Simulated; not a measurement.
# Sn2Ti2Pt2, PBE: a self-consistent calculation at fixed positions

Program: an electronic-structure code (development build), plane waves with its own PAW datasets. The cell is strained, with displaced atoms. It was generated, and needn't be a real material.

## Input

Lengths are in Å, energies in eV and positions fractional. Keys for the starting density, mixing and convergence are left out.

```yaml
crystal:
  lattice:
    - [-3.04478, 0.000195, 3.040656]
    - [3.049145, -0.001703, 3.04502]
    - [-0.001898, 6.092257, -0.001508]
  atoms:
    - { symbol: Sn, position: [0.965306, 0.969572, 0.502819] }
    - { symbol: Sn, position: [0.530755, 0.494759, 0.997306] }
    - { symbol: Ti, position: [0.984815, 0.00315, 0.009134] }
    - { symbol: Ti, position: [0.50652, 0.482664, 0.502005] }
    - { symbol: Pt, position: [0.996197, 0.523195, 0.245772] }
    - { symbol: Pt, position: [0.510555, 0.958628, 0.765776] }
kpoints:
  mp_grid: { grid: [4, 4, 3], shift: [0.0, 0.0, 0.0] }
magnetization:
  spin_polarized: false
scf:
  occupations: { method: fermi_dirac, width: 0.0107 }
  lower_state_search: "off"
hamiltonian:
  pseudopotentials: { kind: paw }
  xc: pbe
basis:
  ecutwfc: 420
```

## Result

- Free energy: -42097.4988 eV per cell, -7016.2498 eV per atom (its zero depends on the PAW datasets)
- Energy extrapolated to zero smearing: -42097.4988 eV per cell
- Valence electrons: 88
- k-points at the start of the run: 26
- Spin: not polarised

Electrons near each atom are the smooth valence density's integral over a sphere (radii in Å: Sn 1.40, Ti 1.40, Pt 1.40). The spheres may overlap, only waves up to 11 Å⁻¹ are summed, and the values aren't ionic charges.

| Atom | Electrons |
|---|---|
| Sn 1 | 12.60 |
| Sn 2 | 12.68 |
| Ti 3 | 11.04 |
| Ti 4 | 10.91 |
| Pt 5 | 17.42 |
| Pt 6 | 17.43 |

Long-wave Fourier components of the smooth valence density, as the integral over the cell of the density times exp(-iG·r), in electrons:

| h k l | d, Å | Re | Im |
|---|---|---|---|
| 0 0 1 | 6.092 | 1.99 | -0.12 |
| 0 1 0 | 4.309 | -0.45 | 6.12 |
| 1 0 0 | 4.303 | -0.06 | 6.77 |
| 0 1 -1 | 3.519 | 0.18 | -24.6 |
| 0 1 1 | 3.517 | -2.60 | 22.6 |
| 1 0 1 | 3.515 | -3.31 | -24.9 |
| 1 0 -1 | 3.515 | -2.20 | 25.5 |
| 1 -1 0 | 3.047 | 9.60 | -0.20 |
| 0 0 2 | 3.046 | 9.38 | 0.54 |
| 1 1 0 | 3.043 | 8.67 | 2.24 |
| 1 -1 1 | 2.726 | -6.14 | 0.54 |
| 1 -1 -1 | 2.724 | 3.44 | -0.22 |
| 1 1 -1 | 2.723 | -3.76 | -4.30 |
| 1 1 1 | 2.722 | 2.35 | -4.11 |

This state isn't known to be the ground state.
